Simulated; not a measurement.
# Sn4Au4Co3, BLYP: a self-consistent calculation at fixed positions

Program: an electronic-structure code (development build), plane waves with its own PAW datasets. The cell is a crystal's, with a point defect. It was generated, and needn't be a real material.

## Input

Lengths are in Å, energies in eV and positions fractional. Keys for the starting density, mixing and convergence are left out.

```yaml
crystal:
  lattice:
    - [-6.421682, 0.038689, -0.01849]
    - [0.01849, 0.073488, 6.391587]
    - [3.181397, 6.456069, 3.278526]
  atoms:
    - { symbol: Sn, position: [0.977091, 0.026182, 0.983622] }
    - { symbol: Sn, position: [0.476562, 0.480489, 0.97937] }
    - { symbol: Sn, position: [0.777718, 0.726893, 0.516873] }
    - { symbol: Sn, position: [0.218669, 0.238524, 0.458715] }
    - { symbol: Au, position: [0.857918, 0.133467, 0.232606] }
    - { symbol: Au, position: [0.425418, 0.61407, 0.257341] }
    - { symbol: Au, position: [0.6021, 0.9101, 0.745714] }
    - { symbol: Au, position: [0.072193, 0.35574, 0.732127] }
    - { symbol: Co, position: [0.748755, 0.302465, 0.465749] }
    - { symbol: Co, position: [0.254524, 0.755065, 0.46593] }
    - { symbol: Co, position: [0.973014, 0.51979, 0.976961] }
kpoints:
  mp_grid: { grid: [3, 3, 3], shift: [0.0, 0.0, 0.0] }
magnetization:
  spin_polarized: false
scf:
  occupations: { method: gaussian, width: 0.0271 }
  lower_state_search: "off"
hamiltonian:
  pseudopotentials: { kind: paw }
  xc: blyp
basis:
  ecutwfc: 420
```

## Result

- Free energy: -92264.7702 eV per cell, -8387.7064 eV per atom (its zero depends on the PAW datasets)
- Energy extrapolated to zero smearing: -92264.7671 eV per cell
- Valence electrons: 183
- k-points at the start of the run: 14
- Spin: not polarised

Electrons near each atom are the smooth valence density's integral over a sphere (radii in Å: Sn 1.40, Au 1.40, Co 1.39). The spheres may overlap, only waves up to 11 Å⁻¹ are summed, and the values aren't ionic charges.

| Atom | Electrons |
|---|---|
| Sn 1 | 12.31 |
| Sn 2 | 12.18 |
| Sn 3 | 12.29 |
| Sn 4 | 12.24 |
| Au 5 | 17.99 |
| Au 6 | 17.94 |
| Au 7 | 17.84 |
| Au 8 | 18.10 |
| Co 9 | 16.52 |
| Co 10 | 16.11 |
| Co 11 | 16.16 |

Long-wave Fourier components of the smooth valence density, as its integral over the cell times exp(-iG·r), in electrons:

| h k l | d, Å | Re | Im |
|---|---|---|---|
| 0 0 1 | 6.437 | -16.2 | -3.46 |
| 0 1 1 | 5.777 | -8.66 | 0.26 |
| 1 0 0 | 5.774 | 16.3 | 10.7 |
| 1 0 -1 | 5.718 | 13.8 | -3.08 |
| 0 1 0 | 5.672 | -18.4 | -6.21 |
| 1 -1 -1 | 4.543 | 14.5 | 12.1 |
| 1 1 0 | 4.516 | 15.0 | -14.5 |
| 1 1 1 | 3.741 | -0.13 | -47.4 |
| 1 -1 -2 | 3.725 | -3.94 | -52.6 |
| 1 -1 0 | 3.698 | -7.90 | 45.0 |
| 1 1 -1 | 3.655 | -0.88 | 66.3 |
| 0 1 2 | 3.601 | -17.8 | -2.36 |
| 1 0 1 | 3.588 | 9.43 | 10.1 |
| 1 0 -2 | 3.548 | 10.5 | -1.92 |

This state isn't known to be the ground state.
